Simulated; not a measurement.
# Ag4O4Rb4, a composed functional: a self-consistent calculation at fixed positions

Program: an electronic-structure code (development build), plane waves with its own PAW datasets. The cell is a slab in vacuum. It was generated, and needn't be a real material.

## Input

Lengths are in Å, energies in eV and positions fractional. Keys for the starting density, mixing and convergence are left out.

```yaml
crystal:
  lattice:
    - [15.102537, 0.0, 0.0]
    - [1.188465, -7.533027, 0.0]
    - [0.0, 0.0, 9.637116]
  atoms:
    - { symbol: Ag, position: [0.732398, 0.615721, 0.220042] }
    - { symbol: Ag, position: [0.62269, 0.39983, 0.069573] }
    - { symbol: Ag, position: [0.960542, 0.74408, 0.040252] }
    - { symbol: Ag, position: [0.075878, 0.974603, 0.189748] }
    - { symbol: O, position: [0.106479, 0.213528, 0.164991] }
    - { symbol: O, position: [0.665511, 0.634009, 0.032667] }
    - { symbol: O, position: [0.579334, 0.160592, 0.115126] }
    - { symbol: O, position: [0.021365, 0.753867, 0.240693] }
    - { symbol: Rb, position: [0.170626, 0.531518, 0.105645] }
    - { symbol: Rb, position: [0.271154, 0.056368, 0.039109] }
    - { symbol: Rb, position: [0.511597, 0.848897, 0.136191] }
    - { symbol: Rb, position: [0.417678, 0.328371, 0.226421] }
kpoints:
  mp_grid: { grid: [2, 3, 1], shift: [0.5, 0.0, 0.0] }
magnetization:
  spin_polarized: false
scf:
  occupations: { method: fermi_dirac }
  lower_state_search: "off"
hamiltonian:
  pseudopotentials: { kind: paw }
  xc:
    exchange: { pbe: { weight: 1.0, kappa: 0.803, mu: 0.1222 } }
    correlation: { pbe: { weight: 1.0, beta: 0.0611 } }
basis:
  ecutwfc: 420
```

## Result

- Free energy: -45127.3659 eV per cell, -3760.6138 eV per atom (its zero depends on the PAW datasets)
- Energy extrapolated to zero smearing: -45127.2306 eV per cell
- Valence electrons: 136
- k-points at the start of the run: 3
- Spin: not polarised

Electrons near each atom are the smooth valence density's integral over a sphere (radii in Å: Ag 1.40, O 0.95, Rb 1.40). The spheres may overlap, only waves up to 11 Å⁻¹ are summed, and the values aren't ionic charges.

| Atom | Electrons |
|---|---|
| Ag 1 | 17.93 |
| Ag 2 | 18.14 |
| Ag 3 | 17.87 |
| Ag 4 | 18.22 |
| O 5 | 5.46 |
| O 6 | 5.48 |
| O 7 | 5.43 |
| O 8 | 5.44 |
| Rb 9 | 7.46 |
| Rb 10 | 7.45 |
| Rb 11 | 7.46 |
| Rb 12 | 7.45 |

Long-wave Fourier components of the smooth valence density, as the integral over the cell of the density times exp(-iG·r), in electrons:

| h k l | d, Å | Re | Im |
|---|---|---|---|
| 1 0 0 | 14.918 | 8.76 | 11.8 |
| 0 0 1 | 9.637 | 78.8 | -84.5 |
| 1 0 1 | 8.095 | 7.47 | 0.87 |
| 1 0 -1 | 8.095 | -3.43 | 15.4 |
| 0 1 0 | 7.533 | -9.30 | 19.3 |
| 2 0 0 | 7.459 | 16.6 | -44.6 |
| 1 1 0 | 7.190 | 4.62 | -2.36 |
| 1 -1 0 | 6.339 | 36.7 | -60.5 |
| 0 1 1 | 5.935 | 3.58 | 12.8 |
| 0 1 -1 | 5.935 | -17.2 | 6.83 |
| 2 0 1 | 5.899 | -18.8 | -37.5 |
| 2 0 -1 | 5.899 | 42.0 | -17.8 |
| 2 1 0 | 5.769 | 14.7 | 14.4 |
| 1 1 1 | 5.763 | -2.24 | -1.39 |

This state isn't known to be the ground state.
